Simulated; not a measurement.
# Si2Ag2Sr, a composed functional: a self-consistent calculation at fixed positions

Program: an electronic-structure code (development build), plane waves with its own PAW datasets. The cell is strained, with displaced atoms. It was generated, and needn't be a real material.

## Input

Lengths are in Å, energies in eV and positions fractional. Keys for the starting density, mixing and convergence are left out.

```yaml
crystal:
  lattice:
    - [-0.055305, 4.564553, 0.018734]
    - [4.303944, -0.055305, -0.015466]
    - [2.142822, 2.232212, -5.204185]
  atoms:
    - { symbol: Si, position: [0.399365, 0.393505, 0.208803] }
    - { symbol: Si, position: [0.583923, 0.587191, 0.805819] }
    - { symbol: Ag, position: [0.740359, 0.218324, 0.523058] }
    - { symbol: Ag, position: [0.21203, 0.78024, 0.468283] }
    - { symbol: Sr, position: [0.054327, 0.014101, 0.98792] }
kpoints:
  mp_grid: { grid: [4, 5, 4], shift: [0.0, 0.0, 0.5] }
magnetization:
  spin_polarized: false
scf:
  occupations: { method: methfessel_paxton, width: 0.0385 }
  lower_state_search: "off"
hamiltonian:
  pseudopotentials: { kind: paw }
  xc: { exchange: { rpbe: 0.42, slater: 0.58 }, correlation: pbe }
basis:
  ecutwfc: 420
```

## Result

- Free energy: -19663.9671 eV per cell, -3932.7934 eV per atom (its zero depends on the PAW datasets)
- Energy extrapolated to zero smearing: -19663.9671 eV per cell
- Valence electrons: 56
- k-points at the start of the run: 40
- Spin: not polarised

Electrons near each atom are the smooth valence density's integral over a sphere (radii in Å: Si 1.40, Ag 1.40, Sr 1.40). The spheres may overlap, only waves up to 11 Å⁻¹ are summed, and the values aren't ionic charges.

| Atom | Electrons |
|---|---|
| Si 1 | 3.52 |
| Si 2 | 3.50 |
| Ag 3 | 18.12 |
| Ag 4 | 18.14 |
| Sr 5 | 8.09 |

Long-wave Fourier components of the smooth valence density, as its integral over the cell times exp(-iG·r), in electrons:

| h k l | d, Å | Re | Im |
|---|---|---|---|
| 0 0 1 | 5.206 | -23.3 | -0.39 |
| 1 0 0 | 4.192 | 5.13 | -1.94 |
| 1 0 1 | 4.167 | -4.85 | -3.10 |
| 0 1 1 | 3.986 | 2.37 | -0.15 |
| 0 1 0 | 3.967 | 8.65 | -0.71 |
| 1 -1 0 | 3.170 | -17.6 | -4.88 |
| 1 1 1 | 3.092 | -18.5 | -6.11 |
| 1 0 -1 | 2.773 | 6.13 | -1.40 |
| 1 0 2 | 2.751 | 14.2 | 1.23 |
| 1 -1 -1 | 2.721 | 27.4 | 1.44 |
| 0 1 2 | 2.711 | 0.94 | 0.04 |
| 1 -1 1 | 2.695 | 24.8 | 2.83 |
| 0 1 -1 | 2.692 | -4.05 | -0.43 |
| 1 1 0 | 2.659 | 26.5 | 1.93 |

This state isn't known to be the ground state.
